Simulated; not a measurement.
# Rb2Nd2F12, a composed functional: a self-consistent calculation at fixed positions

Program: an electronic-structure code (development build), plane waves with its own PAW datasets. The cell is a known structure type with other elements put in, at an estimated volume. It was generated, and needn't be a real material.

## Input

Lengths are in Å, energies in eV and positions fractional. Keys for the starting density, mixing and convergence are left out.

```yaml
crystal:
  lattice:
    - [4.084904, 6.103272, 0.0]
    - [4.084904, -6.103272, 0.0]
    - [0.0, 0.0, -5.949282]
  atoms:
    - { symbol: Rb, position: [0.25, 0.75, 0.5468] }
    - { symbol: Rb, position: [0.75, 0.25, 0.4532] }
    - { symbol: Nd, position: [0.5, 0.0, 0.0] }
    - { symbol: Nd, position: [0.0, 0.5, 0.0] }
    - { symbol: F, position: [0.4294, 0.5706, 0.8541] }
    - { symbol: F, position: [0.0706, 0.9294, 0.8541] }
    - { symbol: F, position: [0.5706, 0.4294, 0.1459] }
    - { symbol: F, position: [0.9294, 0.0706, 0.1459] }
    - { symbol: F, position: [0.6855, 0.9263, 0.7524] }
    - { symbol: F, position: [0.8145, 0.5737, 0.7524] }
    - { symbol: F, position: [0.9263, 0.6855, 0.2476] }
    - { symbol: F, position: [0.5737, 0.8145, 0.2476] }
    - { symbol: F, position: [0.3145, 0.0737, 0.2476] }
    - { symbol: F, position: [0.1855, 0.4263, 0.2476] }
    - { symbol: F, position: [0.0737, 0.3145, 0.7524] }
    - { symbol: F, position: [0.4263, 0.1855, 0.7524] }
kpoints:
  mp_grid: { grid: [3, 3, 3], shift: [0.0, 0.0, 0.0] }
magnetization:
  spin_polarized: false
scf:
  occupations: { method: fermi_dirac }
  lower_state_search: "off"
hamiltonian:
  pseudopotentials: { kind: paw }
  xc:
    exchange: { pbe: { weight: 1.0, kappa: 0.578, mu: 0.2682 } }
    correlation: pbesol
basis:
  ecutwfc: 420
```

## Result

- Free energy: -31103.3810 eV per cell, -1943.9613 eV per atom (its zero depends on the PAW datasets)
- Energy extrapolated to zero smearing: -31102.7807 eV per cell
- Valence electrons: 130
- k-points at the start of the run: 8
- Spin: not polarised

Electrons near each atom are the smooth valence density's integral over a sphere (radii in Å: Rb 1.40, Nd 1.40, F 0.96). The spheres may overlap, only waves up to 11 Å⁻¹ are summed, and the values aren't ionic charges.

| Atom | Electrons |
|---|---|
| Rb 1 | 7.46 |
| Rb 2 | 7.46 |
| Nd 3 | 11.47 |
| Nd 4 | 11.47 |
| F 5 | 6.45 |
| F 6 | 6.45 |
| F 7 | 6.45 |
| F 8 | 6.45 |
| F 9 | 6.58 |
| F 10 | 6.58 |
| F 11 | 6.58 |
| F 12 | 6.58 |
| F 13 | 6.58 |
| F 14 | 6.58 |
| F 15 | 6.58 |
| F 16 | 6.58 |

Long-wave Fourier components of the smooth valence density, as its integral over the cell times exp(-iG·r), in electrons:

| h k l | d, Å | Re | Im |
|---|---|---|---|
| 1 -1 0 | 6.103 | -15.6 | 0.00 |
| 0 0 1 | 5.949 | 25.1 | 0.00 |
| 0 1 1 | 4.474 | -0.14 | 0.00 |
| 0 1 -1 | 4.474 | 0.14 | 0.00 |
| 1 0 1 | 4.474 | 0.14 | 0.00 |
| 1 0 -1 | 4.474 | -0.14 | 0.00 |
| 1 -1 1 | 4.260 | 3.00 | 0.00 |
| 1 -1 -1 | 4.260 | 3.00 | 0.00 |
| 1 1 0 | 4.085 | -19.4 | 0.00 |
| 0 2 0 | 3.395 | 18.0 | 0.00 |
| 2 0 0 | 3.395 | 18.0 | 0.00 |
| 1 1 1 | 3.368 | -10.6 | 0.00 |
| 1 1 -1 | 3.368 | -10.6 | 0.00 |
| 1 -2 1 | 3.106 | 2.89 | 0.00 |

This state isn't known to be the ground state.
